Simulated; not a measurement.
# La3In, PBE: a self-consistent calculation at fixed positions

Program: an electronic-structure code (development build), plane waves with its own PAW datasets. The cell matches entry 1538091 of the Crystallography Open Database, at 0.997 times its volume per atom.

## Input

Lengths are in Å, energies in eV and positions fractional. Keys for the starting density, mixing and convergence are left out.

```yaml
crystal:
  lattice:
    - [5.105136, 0.0, 0.0]
    - [0.0, 5.105136, 0.0]
    - [0.0, 0.0, 5.105136]
  atoms:
    - { symbol: La, position: [0.0, 0.5, 0.5] }
    - { symbol: La, position: [0.5, 0.0, 0.5] }
    - { symbol: La, position: [0.5, 0.5, 0.0] }
    - { symbol: In, position: [0.0, 0.0, 0.0] }
kpoints:
  mp_grid: { grid: [4, 4, 4], shift: [0.5, 0.5, 0.5] }
magnetization:
  spin_polarized: false
scf:
  occupations: { method: fermi_dirac, width: 0.1369 }
  lower_state_search: "off"
hamiltonian:
  pseudopotentials: { kind: paw }
  xc: pbe
basis:
  ecutwfc: 420
```

## Result

- Free energy: -24349.5351 eV per cell, -6087.3838 eV per atom (its zero depends on the PAW datasets)
- Energy extrapolated to zero smearing: -24349.3739 eV per cell
- Valence electrons: 46
- k-points at the start of the run: 4
- Spin: not polarised

Electrons near each atom are the smooth valence density's integral over a sphere (radii in Å: La 1.40, In 1.40). The spheres may overlap, only waves up to 11 Å⁻¹ are summed, and the values aren't ionic charges.

| Atom | Electrons |
|---|---|
| La 1 | 8.27 |
| La 2 | 8.27 |
| La 3 | 8.27 |
| In 4 | 11.46 |

Long-wave Fourier components of the smooth valence density, as its integral over the cell times exp(-iG·r), in electrons:

| h k l | d, Å | Re | Im |
|---|---|---|---|
| 0 0 1 | 5.105 | 3.13 | 0.00 |
| 0 1 0 | 5.105 | 3.13 | 0.00 |
| 1 0 0 | 5.105 | 3.13 | 0.00 |
| 0 1 1 | 3.610 | 3.60 | 0.00 |
| 0 1 -1 | 3.610 | 3.60 | 0.00 |
| 1 0 1 | 3.610 | 3.60 | 0.00 |
| 1 0 -1 | 3.610 | 3.60 | 0.00 |
| 1 1 0 | 3.610 | 3.60 | 0.00 |
| 1 -1 0 | 3.610 | 3.60 | 0.00 |
| 1 1 1 | 2.947 | 18.9 | 0.00 |
| 1 1 -1 | 2.947 | 18.9 | 0.00 |
| 1 -1 1 | 2.947 | 18.9 | 0.00 |
| 1 -1 -1 | 2.947 | 18.9 | 0.00 |
| 0 0 2 | 2.553 | 15.1 | 0.00 |

This state isn't known to be the ground state.
